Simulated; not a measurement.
# Si4Ru4U2, BLYP: a self-consistent calculation at fixed positions

Program: an electronic-structure code (development build), plane waves with its own PAW datasets. The cell matches entry 1539651 of the Crystallography Open Database, at 1.018 times its volume per atom.

## Input

Lengths are in Å, energies in eV and positions fractional. Keys for the starting density, mixing and convergence are left out.

```yaml
crystal:
  lattice:
    - [0.0, 0.0, 9.61571712]
    - [4.16657604, 0.0, 0.0]
    - [0.0, 4.16657604, 0.0]
  atoms:
    - { symbol: Si, position: [0.371, 0.0, 0.0] }
    - { symbol: Si, position: [0.871, 0.5, 0.5] }
    - { symbol: Si, position: [0.129, 0.5, 0.5] }
    - { symbol: Si, position: [0.629, 0.0, 0.0] }
    - { symbol: Ru, position: [0.25, 0.0, 0.5], spin: 2.0 }
    - { symbol: Ru, position: [0.75, 0.5, 0.0], spin: 2.0 }
    - { symbol: Ru, position: [0.25, 0.5, 0.0], spin: 2.0 }
    - { symbol: Ru, position: [0.75, 0.0, 0.5], spin: 2.0 }
    - { symbol: U, position: [0.0, 0.0, 0.0], spin: 2.0 }
    - { symbol: U, position: [0.5, 0.5, 0.5], spin: 2.0 }
kpoints:
  mp_grid: { grid: [2, 4, 4], shift: [0.5, 0.5, 0.5] }
magnetization:
  spin_polarized: true
scf:
  occupations: { method: fermi_dirac }
  lower_state_search: "off"
hamiltonian:
  pseudopotentials: { kind: paw }
  xc: blyp
basis:
  ecutwfc: 420
```

## Result

- Free energy: -54379.3018 eV per cell, -5437.9302 eV per atom (its zero depends on the PAW datasets)
- Energy extrapolated to zero smearing: -54379.1354 eV per cell
- Valence electrons: 108
- k-points at the start of the run: 3
- Spin: collinear
- Total spin moment of the cell: about 3.6 μB

Electrons near each atom are the smooth valence density's integral over a sphere (radii in Å: Si 1.40, Ru 1.40, U 1.40). The spheres may overlap, only waves up to 11 Å⁻¹ are summed, and the values aren't ionic charges. The spin moments are the program's own, from other spheres that don't overlap.

| Atom | Electrons | Spin moment, μB |
|---|---|---|
| Si 1 | 4.02 | -0.01 |
| Si 2 | 4.02 | -0.01 |
| Si 3 | 4.02 | -0.01 |
| Si 4 | 4.02 | -0.01 |
| Ru 5 | 15.52 | -0.10 |
| Ru 6 | 15.52 | -0.10 |
| Ru 7 | 15.52 | -0.10 |
| Ru 8 | 15.52 | -0.10 |
| U 9 | 10.84 | 1.88 |
| U 10 | 10.84 | 1.88 |

Long-wave Fourier components of the smooth valence density, as the integral over the cell of the density times exp(-iG·r), in electrons:

| h k l | d, Å | Re | Im |
|---|---|---|---|
| 2 0 0 | 4.808 | -33.9 | 0.00 |
| 1 0 1 | 3.823 | 10.1 | 0.00 |
| 1 0 -1 | 3.823 | 10.1 | 0.00 |
| 1 1 0 | 3.823 | 10.1 | 0.00 |
| 1 -1 0 | 3.823 | 10.1 | 0.00 |
| 0 1 1 | 2.946 | -23.5 | 0.00 |
| 0 1 -1 | 2.946 | -23.5 | 0.00 |
| 3 0 1 | 2.541 | 9.87 | 0.00 |
| 3 0 -1 | 2.541 | 9.87 | 0.00 |
| 3 1 0 | 2.541 | 9.87 | 0.00 |
| 3 -1 0 | 2.541 | 9.87 | 0.00 |
| 2 1 1 | 2.512 | 39.7 | 0.00 |
| 2 1 -1 | 2.512 | 39.7 | 0.00 |
| 2 -1 1 | 2.512 | 39.7 | 0.00 |

This state isn't known to be the ground state. An open f shell has many self-consistent states, and a run often ends in a higher one.
